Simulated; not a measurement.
# ZnWO6Sr2, PBE: a self-consistent calculation at fixed positions

Program: an electronic-structure code (development build), plane waves with its own PAW datasets. The cell is disordered. It was generated, and needn't be a real material.

## Input

Lengths are in Å, energies in eV and positions fractional. Keys for the starting density, mixing and convergence are left out.

```yaml
crystal:
  lattice:
    - [4.782192, 0.316897, -0.081514]
    - [-0.28433, 6.138891, 0.284965]
    - [-0.302755, -0.04321, 4.740693]
  atoms:
    - { symbol: Zn, position: [0.306617, 0.067878, 0.481563] }
    - { symbol: W, position: [0.192993, 0.687894, 0.296126] }
    - { symbol: O, position: [0.583659, 0.310326, 0.571365] }
    - { symbol: O, position: [0.446466, 0.54292, 0.698841] }
    - { symbol: O, position: [0.654018, 0.487846, 0.006605] }
    - { symbol: O, position: [0.992131, 0.647617, 0.73015] }
    - { symbol: O, position: [0.907454, 0.437084, 0.49497] }
    - { symbol: O, position: [0.762511, 0.113241, 0.405339] }
    - { symbol: Sr, position: [0.659558, 0.898942, 0.958533] }
    - { symbol: Sr, position: [0.14125, 0.279486, 0.953815] }
kpoints:
  mp_grid: { grid: [4, 3, 4], shift: [0.5, 0.0, 0.0] }
magnetization:
  spin_polarized: false
scf:
  occupations: { method: fermi_dirac, width: 0.0525 }
  lower_state_search: "off"
hamiltonian:
  pseudopotentials: { kind: paw }
  xc: pbe
basis:
  ecutwfc: 420
```

## Result

- Free energy: -24179.3252 eV per cell, -2417.9325 eV per atom (its zero depends on the PAW datasets)
- Energy extrapolated to zero smearing: -24179.2799 eV per cell
- Valence electrons: 82
- k-points at the start of the run: 24
- Spin: not polarised

Electrons near each atom are the smooth valence density's integral over a sphere (radii in Å: Zn 1.40, W 1.40, O 0.95, Sr 1.40). The spheres may overlap, only waves up to 11 Å⁻¹ are summed, and the values aren't ionic charges.

| Atom | Electrons |
|---|---|
| Zn 1 | 11.45 |
| W 2 | 12.03 |
| O 3 | 5.48 |
| O 4 | 5.49 |
| O 5 | 5.41 |
| O 6 | 5.45 |
| O 7 | 5.41 |
| O 8 | 5.49 |
| Sr 9 | 8.17 |
| Sr 10 | 8.16 |

Long-wave Fourier components of the smooth valence density, as its integral over the cell times exp(-iG·r), in electrons:

| h k l | d, Å | Re | Im |
|---|---|---|---|
| 0 1 0 | 6.146 | -6.89 | -2.09 |
| 1 0 0 | 4.776 | -1.57 | -5.05 |
| 0 0 1 | 4.731 | -11.2 | 1.71 |
| 0 1 1 | 3.827 | -0.93 | -0.19 |
| 1 1 0 | 3.813 | -1.16 | 1.49 |
| 1 -1 0 | 3.731 | -8.78 | -6.17 |
| 0 1 -1 | 3.675 | -7.17 | 13.5 |
| 1 0 -1 | 3.508 | 5.61 | 10.6 |
| 1 0 1 | 3.231 | -4.54 | 3.06 |
| 0 2 0 | 3.073 | 4.93 | -9.19 |
| 1 -1 -1 | 3.066 | 11.3 | 3.58 |
| 1 1 -1 | 3.028 | -6.17 | 4.65 |
| 1 1 1 | 2.913 | -4.23 | -6.83 |
| 1 -1 1 | 2.810 | 14.0 | 22.0 |

This state isn't known to be the ground state.
